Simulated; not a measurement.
# S4Sb4Br4, a composed functional: a self-consistent calculation at fixed positions

Program: an electronic-structure code (development build), plane waves with its own PAW datasets. The cell is a known structure type with other elements put in, at an estimated volume, with no exact symmetry. It was generated, and needn't be a real material.

## Input

Lengths are in Å, energies in eV and positions fractional. Keys for the starting density, mixing and convergence are left out.

```yaml
crystal:
  lattice:
    - [8.26139193, -0.01384612, 0.00693364]
    - [-0.01646247, 9.82531395, 0.01151678]
    - [0.0033364, 0.00466069, 3.97025909]
  atoms:
    - { symbol: S, position: [0.837046, 0.045852, 0.272025] }
    - { symbol: S, position: [0.158589, 0.956646, 0.759484] }
    - { symbol: S, position: [0.348147, 0.445536, 0.26322] }
    - { symbol: S, position: [0.657524, 0.539164, 0.752428] }
    - { symbol: Sb, position: [0.125455, 0.120773, 0.261785] }
    - { symbol: Sb, position: [0.888009, 0.880856, 0.742505] }
    - { symbol: Sb, position: [0.615777, 0.382764, 0.242087] }
    - { symbol: Sb, position: [0.388101, 0.62414, 0.747584] }
    - { symbol: Br, position: [0.514531, 0.829186, 0.258618] }
    - { symbol: Br, position: [0.494316, 0.168199, 0.751094] }
    - { symbol: Br, position: [0.997337, 0.667891, 0.227603] }
    - { symbol: Br, position: [0.997826, 0.332933, 0.760818] }
kpoints:
  mp_grid: { grid: [2, 2, 5], shift: [0.5, 0.5, 0.0] }
magnetization:
  spin_polarized: false
scf:
  occupations: { method: fermi_dirac }
  lower_state_search: "off"
hamiltonian:
  pseudopotentials: { kind: paw }
  xc: { exchange: pbe, correlation: pbe }
basis:
  ecutwfc: 420
```

## Result

- Free energy: -40683.2117 eV per cell, -3390.2676 eV per atom (its zero depends on the PAW datasets)
- Energy extrapolated to zero smearing: -40683.2115 eV per cell
- Valence electrons: 112
- k-points at the start of the run: 10
- Spin: not polarised

Electrons near each atom are the smooth valence density's integral over a sphere (radii in Å: S 1.32, Sb 1.40, Br 1.40). The spheres may overlap, only waves up to 11 Å⁻¹ are summed, and the values aren't ionic charges.

| Atom | Electrons |
|---|---|
| S 1 | 5.34 |
| S 2 | 5.43 |
| S 3 | 5.41 |
| S 4 | 5.45 |
| Sb 5 | 12.92 |
| Sb 6 | 13.02 |
| Sb 7 | 13.09 |
| Sb 8 | 12.94 |
| Br 9 | 6.00 |
| Br 10 | 6.01 |
| Br 11 | 6.01 |
| Br 12 | 6.00 |

Long-wave Fourier components of the smooth valence density, as its integral over the cell times exp(-iG·r), in electrons:

| h k l | d, Å | Re | Im |
|---|---|---|---|
| 0 1 0 | 9.825 | -0.01 | -0.21 |
| 1 0 0 | 8.261 | -0.86 | 0.16 |
| 1 -1 0 | 6.334 | 27.9 | -1.31 |
| 1 1 0 | 6.313 | 25.8 | -0.71 |
| 0 2 0 | 4.913 | 6.79 | 0.47 |
| 1 -2 0 | 4.229 | 22.6 | 0.38 |
| 1 2 0 | 4.216 | -22.3 | 1.43 |
| 2 0 0 | 4.131 | 16.1 | -0.39 |
| 0 0 1 | 3.970 | -0.77 | 0.12 |
| 2 -1 0 | 3.812 | 22.1 | -1.72 |
| 2 1 0 | 3.803 | -25.1 | 1.61 |
| 0 1 1 | 3.684 | -19.8 | 0.47 |
| 0 1 -1 | 3.678 | 16.5 | -0.26 |
| 1 0 1 | 3.581 | 0.02 | 0.95 |

This state isn't known to be the ground state.
